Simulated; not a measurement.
# Na2S4Sb2Se, PBE: a self-consistent calculation at fixed positions

Program: an electronic-structure code (development build), plane waves with its own PAW datasets. The cell is a crystal's, with a point defect. It was generated, and needn't be a real material.

## Input

Lengths are in Å, energies in eV and positions fractional. Keys for the starting density, mixing and convergence are left out.

```yaml
crystal:
  lattice:
    - [6.228827, -0.090734, 0.035139]
    - [-0.098296, 6.13518, -0.125538]
    - [-2.830901, -2.950141, 5.99871]
  atoms:
    - { symbol: Na, position: [0.360327, 0.638357, 0.744599] }
    - { symbol: Na, position: [0.62589, 0.35599, 0.246386] }
    - { symbol: S, position: [0.31316, 0.141256, 0.739928] }
    - { symbol: S, position: [0.684177, 0.868838, 0.259032] }
    - { symbol: Sb, position: [0.092976, 0.890678, 0.232653] }
    - { symbol: Sb, position: [0.897269, 0.10293, 0.748274] }
    - { symbol: S, position: [0.125911, 0.309878, 0.240796] }
    - { symbol: S, position: [0.872289, 0.693622, 0.761] }
    - { symbol: Se, position: [0.531971, 0.178987, 0.487512] }
kpoints:
  mp_grid: { grid: [3, 4, 3], shift: [0.5, 0.5, 0.0] }
magnetization:
  spin_polarized: true
scf:
  occupations: { method: methfessel_paxton, width: 0.0189 }
hamiltonian:
  pseudopotentials: { kind: paw }
  xc: pbe
total_charge: 1
basis:
  ecutwfc: 420
```

## Result

- Free energy: -25027.6961 eV per cell, -2780.8551 eV per atom (its zero depends on the PAW datasets)
- Energy extrapolated to zero smearing: -25027.6962 eV per cell
- Valence electrons: 87
- k-points at the start of the run: 18
- Spin: collinear, with every site's spin moment under 0.01 μB

Electrons near each atom are the smooth valence density's integral over a sphere (radii in Å: Na 1.40, S 1.32, Sb 1.40, Se 1.40). The spheres may overlap, only waves up to 11 Å⁻¹ are summed, and the values aren't ionic charges.

| Atom | Electrons |
|---|---|
| Na 1 | 8.16 |
| Na 2 | 8.23 |
| S 3 | 5.13 |
| S 4 | 5.20 |
| Sb 5 | 12.86 |
| Sb 6 | 12.89 |
| S 7 | 5.16 |
| S 8 | 5.17 |
| Se 9 | 15.00 |

Long-wave Fourier components of the smooth valence density, as its integral over the cell times exp(-iG·r), in electrons:

| h k l | d, Å | Re | Im |
|---|---|---|---|
| 0 0 1 | 5.952 | -13.0 | -1.00 |
| 1 0 0 | 5.617 | -1.26 | 2.87 |
| 0 1 -1 | 5.470 | -5.68 | 13.6 |
| 0 1 0 | 5.436 | 18.0 | -12.5 |
| 1 0 -1 | 5.415 | 15.5 | -4.40 |
| 1 -1 0 | 4.436 | 3.38 | -10.2 |
| 1 1 -1 | 4.303 | 1.97 | -12.6 |
| 1 -1 1 | 3.622 | -14.0 | 8.43 |
| 1 1 0 | 3.530 | 18.5 | 13.5 |
| 1 -1 -1 | 3.495 | 29.1 | 7.55 |
| 1 1 -2 | 3.446 | -21.8 | 12.8 |
| 1 0 1 | 3.415 | 13.3 | -1.56 |
| 0 1 -2 | 3.344 | -4.55 | -9.65 |
| 0 1 1 | 3.320 | -5.54 | 10.4 |

This state isn't known to be the ground state.
